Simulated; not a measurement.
# Ag2Sn2Dy2, PBE: a self-consistent calculation at fixed positions

Program: an electronic-structure code (development build), plane waves with its own PAW datasets. The cell is a slab in vacuum. It was generated, and needn't be a real material.

## Input

Lengths are in Å, energies in eV and positions fractional. Keys for the starting density, mixing and convergence are left out.

```yaml
crystal:
  lattice:
    - [4.544524, 0.0, 0.0]
    - [-0.046404, -7.117744, 0.0]
    - [0.0, 0.0, 16.767711]
  atoms:
    - { symbol: Ag, position: [0.026097, 0.679512, 0.121573] }
    - { symbol: Ag, position: [0.574821, 0.192243, 0.049838] }
    - { symbol: Sn, position: [0.110117, 0.26527, 0.119377] }
    - { symbol: Sn, position: [0.57084, 0.802193, 0.026027] }
    - { symbol: Dy, position: [0.599669, 0.063017, 0.218152] }
    - { symbol: Dy, position: [0.585412, 0.502804, 0.191614] }
kpoints:
  mp_grid: { grid: [4, 3, 1], shift: [0.0, 0.0, 0.0] }
magnetization:
  spin_polarized: false
scf:
  occupations: { method: fermi_dirac }
  lower_state_search: "off"
hamiltonian:
  pseudopotentials: { kind: paw }
  xc: pbe
basis:
  ecutwfc: 420
```

## Result

- Free energy: -48430.7696 eV per cell, -8071.7949 eV per atom (its zero depends on the PAW datasets)
- Energy extrapolated to zero smearing: -48429.9363 eV per cell
- Valence electrons: 106
- k-points at the start of the run: 7
- Spin: not polarised

Electrons near each atom are the smooth valence density's integral over a sphere (radii in Å: Ag 1.40, Sn 1.40, Dy 1.40). The spheres may overlap, only waves up to 11 Å⁻¹ are summed, and the values aren't ionic charges.

| Atom | Electrons |
|---|---|
| Ag 1 | 18.13 |
| Ag 2 | 18.18 |
| Sn 3 | 12.45 |
| Sn 4 | 12.10 |
| Dy 5 | 17.89 |
| Dy 6 | 18.00 |

Long-wave Fourier components of the smooth valence density, as the integral over the cell of the density times exp(-iG·r), in electrons:

| h k l | d, Å | Re | Im |
|---|---|---|---|
| 0 0 1 | 16.768 | 65.9 | -67.8 |
| 0 0 2 | 8.384 | -2.38 | -65.3 |
| 0 1 0 | 7.118 | 0.07 | -7.84 |
| 0 1 1 | 6.552 | -6.64 | 1.14 |
| 0 1 -1 | 6.552 | 7.49 | -6.82 |
| 0 0 3 | 5.589 | -23.4 | -19.0 |
| 0 1 2 | 5.426 | 1.65 | 12.2 |
| 0 1 -2 | 5.426 | 10.6 | -5.32 |
| 1 0 0 | 4.544 | -26.1 | 19.5 |
| 0 1 3 | 4.396 | 17.3 | 5.41 |
| 0 1 -3 | 4.396 | 16.8 | -3.75 |
| 1 0 1 | 4.386 | 0.02 | 23.5 |
| 1 0 -1 | 4.386 | -25.7 | -5.35 |
| 0 0 4 | 4.192 | -0.47 | 3.15 |

This state isn't known to be the ground state. Spin polarisation was switched off, and a magnetic state may lie much lower.
